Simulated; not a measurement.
# Cu5O, r2SCAN: a self-consistent calculation at fixed positions

Program: an electronic-structure code (development build), plane waves with its own PAW datasets. The cell is a known structure type with other elements put in, at an estimated volume. It was generated, and needn't be a real material.

## Input

Lengths are in Å, energies in eV and positions fractional. Keys for the starting density, mixing and convergence are left out.

```yaml
crystal:
  lattice:
    - [4.699107, 0.0, 0.0]
    - [-2.349553, 4.069546, 0.0]
    - [0.0, 0.0, 3.624591]
  atoms:
    - { symbol: Cu, position: [0.3333, 0.6667, 0.0] }
    - { symbol: Cu, position: [0.6666, 0.3333, 0.0] }
    - { symbol: O, position: [0.0, 0.0, 0.0] }
    - { symbol: Cu, position: [0.5, 0.0, 0.5] }
    - { symbol: Cu, position: [0.5, 0.5, 0.5] }
    - { symbol: Cu, position: [0.0, 0.5, 0.5] }
kpoints:
  mp_grid: { grid: [5, 5, 5], shift: [0.0, 0.0, 0.0] }
magnetization:
  spin_polarized: false
scf:
  occupations: { method: fermi_dirac, width: 0.0123 }
  lower_state_search: "off"
hamiltonian:
  pseudopotentials: { kind: paw }
  xc: r2scan
basis:
  ecutwfc: 500
```

## Result

- Free energy: -33717.9618 eV per cell, -5619.6603 eV per atom (its zero depends on the PAW datasets)
- Energy extrapolated to zero smearing: -33717.9594 eV per cell
- Valence electrons: 101
- k-points at the start of the run: 27
- Spin: not polarised

Electrons near each atom are the smooth valence density's integral over a sphere (radii in Å: Cu 1.40, O 0.95). The spheres may overlap, only waves up to 11 Å⁻¹ are summed, and the values aren't ionic charges.

| Atom | Electrons |
|---|---|
| Cu 1 | 18.99 |
| Cu 2 | 18.99 |
| O 3 | 5.32 |
| Cu 4 | 19.09 |
| Cu 5 | 19.09 |
| Cu 6 | 19.09 |

Long-wave Fourier components of the smooth valence density, as its integral over the cell times exp(-iG·r), in electrons:

| h k l | d, Å | Re | Im |
|---|---|---|---|
| 1 0 0 | 4.069 | -27.3 | -0.01 |
| 1 -1 0 | 4.069 | -27.3 | -0.01 |
| 0 1 0 | 4.069 | -27.3 | 0.00 |
| 0 0 1 | 3.625 | -10.9 | 0.00 |
| 1 0 1 | 2.707 | 4.12 | 0.00 |
| 1 0 -1 | 2.707 | 4.12 | 0.00 |
| 1 -1 1 | 2.707 | 4.12 | 0.00 |
| 1 -1 -1 | 2.707 | 4.12 | 0.00 |
| 0 1 1 | 2.707 | 4.12 | 0.00 |
| 0 1 -1 | 2.707 | 4.12 | 0.00 |
| 2 -1 0 | 2.350 | 16.5 | 0.02 |
| 1 -2 0 | 2.350 | 16.5 | 0.01 |
| 1 1 0 | 2.350 | 16.5 | 0.01 |
| 2 0 0 | 2.035 | 26.2 | -0.01 |

This state isn't known to be the ground state.
